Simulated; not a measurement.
# Na2Zn2Ge2Cu2Y2Si2, a composed functional: a self-consistent calculation at fixed positions

Program: an electronic-structure code (development build), plane waves with its own PAW datasets. The cell is a stack of two films. It was generated, and needn't be a real material.

## Input

Lengths are in Å, energies in eV and positions fractional. Keys for the starting density, mixing and convergence are left out.

```yaml
crystal:
  lattice:
    - [4.078777, -0.042, 0.051585]
    - [-2.003014, -3.516617, -0.033377]
    - [0.221465, 0.0376, 17.482671]
  atoms:
    - { symbol: Na, position: [0.930486, 0.020588, 0.315049] }
    - { symbol: Na, position: [0.944899, 0.032524, 0.066678] }
    - { symbol: Zn, position: [0.582759, 0.351048, 0.187357] }
    - { symbol: Zn, position: [0.259778, 0.688084, 0.44274] }
    - { symbol: Ge, position: [0.593177, 0.361398, 0.446134] }
    - { symbol: Ge, position: [0.259253, 0.673068, 0.187859] }
    - { symbol: Cu, position: [0.569467, 0.624623, 0.588174] }
    - { symbol: Cu, position: [0.232159, 0.955027, 0.808641] }
    - { symbol: "Y", position: [0.884962, 0.321147, 0.915718] }
    - { symbol: "Y", position: [0.916171, 0.323526, 0.699726] }
    - { symbol: Si, position: [0.563905, 0.660022, 0.809071] }
    - { symbol: Si, position: [0.234104, 0.984751, 0.586785] }
kpoints:
  mp_grid: { grid: [5, 5, 1], shift: [0.0, 0.0, 0.0] }
magnetization:
  spin_polarized: false
scf:
  occupations: { method: fermi_dirac }
  lower_state_search: "off"
hamiltonian:
  pseudopotentials: { kind: paw }
  xc:
    exchange: { pbe: { weight: 1.0, kappa: 1.177, mu: 0.1931 } }
    correlation: pbe
basis:
  ecutwfc: 420
```

## Result

- Free energy: -40332.4158 eV per cell, -3361.0347 eV per atom (its zero depends on the PAW datasets)
- Energy extrapolated to zero smearing: -40332.2925 eV per cell
- Valence electrons: 138
- k-points at the start of the run: 13
- Spin: not polarised

Electrons near each atom are the smooth valence density's integral over a sphere (radii in Å: Na 1.40, Zn 1.40, Ge 1.40, Cu 1.40, Y 1.40, Si 1.40). The spheres may overlap, only waves up to 11 Å⁻¹ are summed, and the values aren't ionic charges.

| Atom | Electrons |
|---|---|
| Na 1 | 8.27 |
| Na 2 | 8.33 |
| Zn 3 | 11.48 |
| Zn 4 | 11.50 |
| Ge 5 | 13.02 |
| Ge 6 | 13.05 |
| Cu 7 | 18.76 |
| Cu 8 | 18.90 |
| Y 9 | 8.80 |
| Y 10 | 8.86 |
| Si 11 | 3.59 |
| Si 12 | 3.35 |

Long-wave Fourier components of the smooth valence density, as its integral over the cell times exp(-iG·r), in electrons:

| h k l | d, Å | Re | Im |
|---|---|---|---|
| 0 0 1 | 17.478 | -15.0 | 4.43 |
| 0 0 2 | 8.739 | -8.24 | -3.78 |
| 0 0 3 | 5.826 | -32.8 | -1.30 |
| 0 0 4 | 4.370 | -8.69 | 7.08 |
| 1 0 0 | 3.564 | -8.62 | -6.69 |
| 0 1 0 | 3.537 | -7.44 | 5.88 |
| 1 0 1 | 3.506 | 26.2 | -2.67 |
| 1 -1 0 | 3.501 | -0.43 | -7.47 |
| 0 0 5 | 3.496 | 32.4 | -10.4 |
| 1 0 -1 | 3.479 | 20.0 | -8.05 |
| 0 1 -1 | 3.470 | 23.2 | -18.7 |
| 0 1 1 | 3.464 | 18.4 | -2.85 |
| 1 -1 1 | 3.449 | -2.75 | -0.20 |
| 1 -1 -1 | 3.417 | -16.0 | -1.65 |

This state isn't known to be the ground state.
